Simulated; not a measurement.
# Se2Mo, a composed functional: a self-consistent calculation at fixed positions

Program: an electronic-structure code (development build), plane waves with its own PAW datasets. The cell is strained, with displaced atoms. It was generated, and needn't be a real material.

## Input

Lengths are in Å, energies in eV and positions fractional. Keys for the starting density, mixing and convergence are left out.

```yaml
crystal:
  lattice:
    - [3.137842, 0.050588, 0.040511]
    - [-1.525111, 2.787552, 0.005308]
    - [-1.474773, 0.970282, 6.323253]
  atoms:
    - { symbol: Se, position: [0.748379, 0.207409, 0.244606] }
    - { symbol: Mo, position: [0.401763, 0.666644, 0.000285], spin: 2.0 }
    - { symbol: Se, position: [0.654117, 0.390846, 0.720562] }
kpoints:
  mp_grid: { grid: [4, 4, 2], shift: [0, 0, 0] }
magnetization:
  spin_polarized: true
scf:
  occupations: { method: fermi_dirac, width: 0.1113 }
hamiltonian:
  pseudopotentials: { kind: paw }
  xc: { preset: r2scan0, exx: 0.18 }
basis:
  ecutwfc: 500
```

## Result

The hybrid ran on the mesh above. Its free energy and density were then corrected to a 6×6×3 mesh, by adding the change that an r2SCAN run showed between the two meshes.

- Free energy: -15923.5646 eV per cell, -5307.8549 eV per atom (its zero depends on the PAW datasets)
- Valence electrons: 46
- k-points at the start of the run: 20
- Spin: collinear, with every site's spin moment under 0.01 μB

Electrons near each atom are the smooth valence density's integral over a sphere (radii in Å: Se 1.40, Mo 1.40). The spheres may overlap, only waves up to 11 Å⁻¹ are summed, and the values aren't ionic charges.

| Atom | Electrons |
|---|---|
| Se 1 | 15.47 |
| Mo 2 | 12.99 |
| Se 3 | 15.17 |

Long-wave Fourier components of the smooth valence density, as its integral over the cell times exp(-iG·r), in electrons:

| h k l | d, Å | Re | Im |
|---|---|---|---|
| 0 0 1 | 6.333 | 9.85 | -0.26 |
| 0 0 2 | 3.166 | -13.6 | -4.86 |
| 0 1 0 | 2.774 | -8.80 | -10.4 |
| 1 0 0 | 2.759 | -11.7 | 14.7 |
| 0 1 1 | 2.709 | -5.35 | -3.60 |
| 1 -1 -1 | 2.671 | -13.2 | -0.29 |
| 1 0 -1 | 2.643 | -6.29 | 0.40 |
| 1 -1 0 | 2.609 | -11.0 | -0.80 |
| 1 0 1 | 2.430 | -2.07 | -9.58 |
| 0 1 -1 | 2.401 | 1.68 | 15.2 |
| 1 -1 -2 | 2.336 | 12.0 | 10.7 |
| 0 1 2 | 2.279 | -1.17 | 20.7 |
| 1 -1 1 | 2.216 | 10.0 | 14.3 |
| 1 0 -2 | 2.209 | -2.65 | -19.9 |

This state isn't known to be the ground state.
